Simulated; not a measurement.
# F8Ba2In2, PBE with spin-orbit coupling: a self-consistent calculation at fixed positions

Program: an electronic-structure code (development build), plane waves with its own PAW datasets. The cell is a known structure type with other elements put in, then strained and with its atoms displaced. It was generated, and needn't be a real material.

## Input

Lengths are in Å, energies in eV and positions fractional. Keys for the starting density, mixing and convergence are left out.

```yaml
crystal:
  lattice:
    - [4.593475, -0.036044, 0.016682]
    - [2.352994, -7.198523, -0.008215]
    - [-0.020689, -0.013155, -5.743163]
  atoms:
    - { symbol: F, position: [0.93182, 0.128505, 0.964933] }
    - { symbol: F, position: [0.055384, 0.874999, 0.464712] }
    - { symbol: F, position: [0.473193, 0.042993, 0.68025] }
    - { symbol: F, position: [0.515424, 0.969842, 0.15292] }
    - { symbol: F, position: [0.288402, 0.39626, 0.749903] }
    - { symbol: F, position: [0.699378, 0.605083, 0.271333] }
    - { symbol: F, position: [0.322011, 0.332828, 0.242175] }
    - { symbol: F, position: [0.639649, 0.659972, 0.742988] }
    - { symbol: Ba, position: [0.135898, 0.722178, 0.991982] }
    - { symbol: Ba, position: [0.85669, 0.269952, 0.501158] }
    - { symbol: In, position: [0.418524, 0.176319, 0.974246] }
    - { symbol: In, position: [0.601473, 0.82551, 0.484154] }
kpoints:
  mp_grid: { grid: [4, 3, 3], shift: [0.0, 0.0, 0.5] }
magnetization:
  noncollinear: true
  spin_orbit: true
scf:
  occupations: { method: methfessel_paxton, width: 0.038 }
hamiltonian:
  pseudopotentials: { kind: paw_fr }
  xc: pbe
basis:
  ecutwfc: 420
```

## Result

- Free energy: -29582.5450 eV per cell, -2465.2121 eV per atom (its zero depends on the PAW datasets)
- Energy extrapolated to zero smearing: -29582.5448 eV per cell
- Valence electrons: 102
- k-points at the start of the run: 19
- Spin: spinor wavefunctions, with every site's spin moment under 0.01 μB

Electrons near each atom are the smooth valence density's integral over a sphere (radii in Å: F 0.96, Ba 1.40, In 1.40). The spheres may overlap, only waves up to 11 Å⁻¹ are summed, and the values aren't ionic charges.

| Atom | Electrons |
|---|---|
| F 1 | 6.69 |
| F 2 | 6.69 |
| F 3 | 6.85 |
| F 4 | 6.86 |
| F 5 | 6.73 |
| F 6 | 6.74 |
| F 7 | 6.77 |
| F 8 | 6.78 |
| Ba 9 | 7.31 |
| Ba 10 | 7.32 |
| In 11 | 12.48 |
| In 12 | 12.13 |

Long-wave Fourier components of the smooth valence density, as its integral over the cell times exp(-iG·r), in electrons:

| h k l | d, Å | Re | Im |
|---|---|---|---|
| 0 1 0 | 7.180 | 12.9 | -0.80 |
| 0 0 1 | 5.743 | -0.06 | 1.66 |
| 0 1 1 | 4.495 | 4.49 | -14.0 |
| 0 1 -1 | 4.475 | -2.34 | -14.5 |
| 1 1 0 | 4.395 | -20.1 | 0.93 |
| 1 0 0 | 4.355 | -19.9 | 0.29 |
| 0 2 0 | 3.590 | -11.0 | -1.38 |
| 1 1 -1 | 3.499 | 1.51 | 10.6 |
| 1 0 -1 | 3.484 | -4.28 | -10.2 |
| 1 1 1 | 3.481 | -1.92 | 11.4 |
| 1 0 1 | 3.456 | 2.03 | -13.3 |
| 1 2 0 | 3.340 | 8.69 | 2.19 |
| 1 -1 0 | 3.288 | 9.25 | 0.86 |
| 0 2 1 | 3.050 | 7.98 | -21.6 |

This state isn't known to be the ground state.
